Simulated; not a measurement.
# Se2U2, PBE: a self-consistent calculation at fixed positions

Program: an electronic-structure code (development build), plane waves with its own PAW datasets. The cell matches entry 1538957 of the Crystallography Open Database, at 1.016 times its volume per atom.

## Input

Lengths are in Å, energies in eV and positions fractional. Keys for the starting density, mixing and convergence are left out.

```yaml
crystal:
  lattice:
    - [2.88557945, 5.7711589, 2.88557945]
    - [2.88557945, 0.0, 2.88557945]
    - [-2.88557945, 0.0, 2.88557945]
  atoms:
    - { symbol: Se, position: [0.0, 0.0, 0.0] }
    - { symbol: Se, position: [0.5, 0.0, 0.5] }
    - { symbol: U, position: [0.0, 0.5, 0.5] }
    - { symbol: U, position: [0.5, 0.5, 0.0] }
kpoints:
  mp_grid: { grid: [3, 5, 5], shift: [0.0, 0.0, 0.0] }
magnetization:
  spin_polarized: true
scf:
  occupations: { method: tetrahedron }
hamiltonian:
  pseudopotentials: { kind: paw }
  xc: pbe
basis:
  ecutwfc: 420
```

## Result

- Free energy: -39123.1720 eV per cell, -9780.7930 eV per atom (its zero depends on the PAW datasets)
- Valence electrons: 60
- k-points at the start of the run: 24
- Spin: collinear
- Total spin moment of the cell: about 4.8 μB

Electrons near each atom are the smooth valence density's integral over a sphere (radii in Å: Se 1.40, U 1.40). The spheres may overlap, only waves up to 11 Å⁻¹ are summed, and the values aren't ionic charges. The spin moments are the program's own, from other spheres that don't overlap.

| Atom | Electrons | Spin moment, μB |
|---|---|---|
| Se 1 | 15.31 | -0.04 |
| Se 2 | 15.31 | -0.04 |
| U 3 | 10.90 | 2.03 |
| U 4 | 10.90 | 2.03 |

Long-wave Fourier components of the smooth valence density, as the integral over the cell of the density times exp(-iG·r), in electrons:

| h k l | d, Å | Re | Im |
|---|---|---|---|
| 0 1 0 | 3.332 | 10.3 | 0.00 |
| 1 0 1 | 3.332 | 10.3 | 0.00 |
| 1 0 -1 | 3.332 | 10.3 | 0.00 |
| 2 1 0 | 3.332 | 10.3 | 0.00 |
| 1 1 1 | 2.886 | 31.4 | 0.00 |
| 1 1 -1 | 2.886 | 31.4 | 0.00 |
| 2 0 0 | 2.886 | 31.4 | 0.00 |
| 0 0 2 | 2.040 | 20.4 | 0.00 |
| 1 -1 1 | 2.040 | 20.4 | 0.00 |
| 1 -1 -1 | 2.040 | 20.4 | 0.00 |
| 2 2 0 | 2.040 | 20.4 | 0.00 |
| 3 1 1 | 2.040 | 20.4 | 0.00 |
| 3 1 -1 | 2.040 | 20.4 | 0.00 |
| 0 1 2 | 1.740 | 11.0 | 0.00 |

This state isn't known to be the ground state. An open f shell has many self-consistent states, and a run often ends in a higher one.
